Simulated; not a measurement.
# SiNb2, r2SCAN: a self-consistent calculation at fixed positions

Program: an electronic-structure code (development build), plane waves with its own PAW datasets. The cell is a known structure type with other elements put in, then strained and with its atoms displaced. It was generated, and needn't be a real material.

## Input

Lengths are in Å, energies in eV and positions fractional. Keys for the starting density, mixing and convergence are left out.

```yaml
crystal:
  lattice:
    - [3.647179, -0.037257, 0.05874]
    - [-1.855855, 3.147239, -0.048994]
    - [0.09209, -0.035526, 5.673402]
  atoms:
    - { symbol: Si, position: [0.054577, 0.031861, 0.00487] }
    - { symbol: Nb, position: [0.369851, 0.702281, 0.282503] }
    - { symbol: Nb, position: [0.700223, 0.354666, 0.733264] }
kpoints:
  mp_grid: { grid: [6, 6, 3], shift: [0.5, 0.0, 0.0] }
magnetization:
  spin_polarized: false
scf:
  occupations: { method: cold, width: 0.0235 }
  lower_state_search: "off"
hamiltonian:
  pseudopotentials: { kind: paw }
  xc: r2scan
basis:
  ecutwfc: 500
```

## Result

- Free energy: -9765.6168 eV per cell, -3255.2056 eV per atom (its zero depends on the PAW datasets)
- Energy extrapolated to zero smearing: -9765.6167 eV per cell
- Valence electrons: 30
- k-points at the start of the run: 54
- Spin: not polarised

Electrons near each atom are the smooth valence density's integral over a sphere (radii in Å: Si 1.40, Nb 1.40). The spheres may overlap, only waves up to 11 Å⁻¹ are summed, and the values aren't ionic charges.

| Atom | Electrons |
|---|---|
| Si 1 | 3.72 |
| Nb 2 | 11.03 |
| Nb 3 | 11.06 |

Long-wave Fourier components of the smooth valence density, as its integral over the cell times exp(-iG·r), in electrons:

| h k l | d, Å | Re | Im |
|---|---|---|---|
| 0 0 1 | 5.671 | -0.44 | 0.08 |
| 1 -1 0 | 3.178 | -6.25 | 0.11 |
| 0 1 0 | 3.128 | -5.11 | 0.89 |
| 1 0 0 | 3.122 | -5.76 | 1.13 |
| 0 0 2 | 2.835 | -10.9 | 1.12 |
| 1 -1 1 | 2.813 | 12.2 | -1.20 |
| 1 0 1 | 2.760 | -8.23 | 2.17 |
| 0 1 -1 | 2.753 | -8.82 | 1.11 |
| 1 -1 -1 | 2.733 | -8.24 | -0.18 |
| 0 1 1 | 2.725 | 11.7 | -2.72 |
| 1 0 -1 | 2.711 | 11.4 | -2.09 |
| 1 -1 2 | 2.152 | 2.30 | -0.31 |
| 1 0 2 | 2.122 | 5.87 | -1.96 |
| 0 1 -2 | 2.114 | 5.79 | -0.48 |

This state isn't known to be the ground state.
